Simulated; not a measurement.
# Ba6Sn2O2, a composed functional: a self-consistent calculation at fixed positions

Program: an electronic-structure code (development build), plane waves with its own PAW datasets. The cell is strained, with displaced atoms. It was generated, and needn't be a real material.

## Input

Lengths are in Å, energies in eV and positions fractional. Keys for the starting density, mixing and convergence are left out.

```yaml
crystal:
  lattice:
    - [-0.100737, 7.618146, -0.130272]
    - [7.606815, -0.100737, -0.088483]
    - [3.815609, 3.850825, -5.449021]
  atoms:
    - { symbol: Ba, position: [0.251317, 0.226206, 0.501899] }
    - { symbol: Ba, position: [0.759346, 0.776507, 0.49003] }
    - { symbol: Ba, position: [0.277198, 0.27108, 0.961835] }
    - { symbol: Ba, position: [0.239788, 0.745707, 0.019008] }
    - { symbol: Ba, position: [0.746825, 0.741704, 0.024925] }
    - { symbol: Ba, position: [0.752864, 0.255121, 0.979823] }
    - { symbol: Sn, position: [0.246241, 0.7336, 0.503675] }
    - { symbol: Sn, position: [0.740614, 0.243701, 0.509244] }
    - { symbol: O, position: [0.001723, 0.996843, 0.005893] }
    - { symbol: O, position: [0.505302, 0.495447, 0.001928] }
kpoints:
  mp_grid: { grid: [3, 3, 4], shift: [0.0, 0.5, 0.0] }
magnetization:
  spin_polarized: false
scf:
  occupations: { method: gaussian, width: 0.199 }
  lower_state_search: "off"
hamiltonian:
  pseudopotentials: { kind: paw }
  xc: { exchange: rpw86, correlation: pbe }
basis:
  ecutwfc: 420
```

## Result

- Free energy: -49334.8914 eV per cell, -4933.4891 eV per atom (its zero depends on the PAW datasets)
- Energy extrapolated to zero smearing: -49334.8825 eV per cell
- Valence electrons: 100
- k-points at the start of the run: 19
- Spin: not polarised

Electrons near each atom are the smooth valence density's integral over a sphere (radii in Å: Ba 1.40, Sn 1.40, O 0.95). The spheres may overlap, only waves up to 11 Å⁻¹ are summed, and the values aren't ionic charges.

| Atom | Electrons |
|---|---|
| Ba 1 | 7.41 |
| Ba 2 | 7.42 |
| Ba 3 | 7.42 |
| Ba 4 | 7.41 |
| Ba 5 | 7.42 |
| Ba 6 | 7.41 |
| Sn 7 | 12.28 |
| Sn 8 | 12.29 |
| O 9 | 5.65 |
| O 10 | 5.63 |

Long-wave Fourier components of the smooth valence density, as the integral over the cell of the density times exp(-iG·r), in electrons:

| h k l | d, Å | Re | Im |
|---|---|---|---|
| 1 0 1 | 6.302 | 0.49 | -0.10 |
| 0 1 1 | 6.264 | 2.39 | -0.20 |
| 0 1 0 | 6.123 | -0.26 | -0.07 |
| 1 0 0 | 6.098 | -0.87 | 0.22 |
| 1 -1 0 | 5.454 | 1.22 | -1.00 |
| 0 0 1 | 5.336 | 0.93 | 0.93 |
| 1 1 1 | 5.308 | 1.19 | -0.84 |
| 1 1 2 | 3.843 | 20.4 | 0.63 |
| 1 -1 1 | 3.829 | 20.3 | -2.37 |
| 2 0 1 | 3.806 | 20.3 | 0.28 |
| 0 2 1 | 3.802 | 19.8 | 2.73 |
| 1 -1 -1 | 3.800 | 20.1 | -0.47 |
| 1 1 0 | 3.688 | 20.3 | 3.83 |
| 2 -1 1 | 3.295 | 1.62 | 0.10 |

This state isn't known to be the ground state.
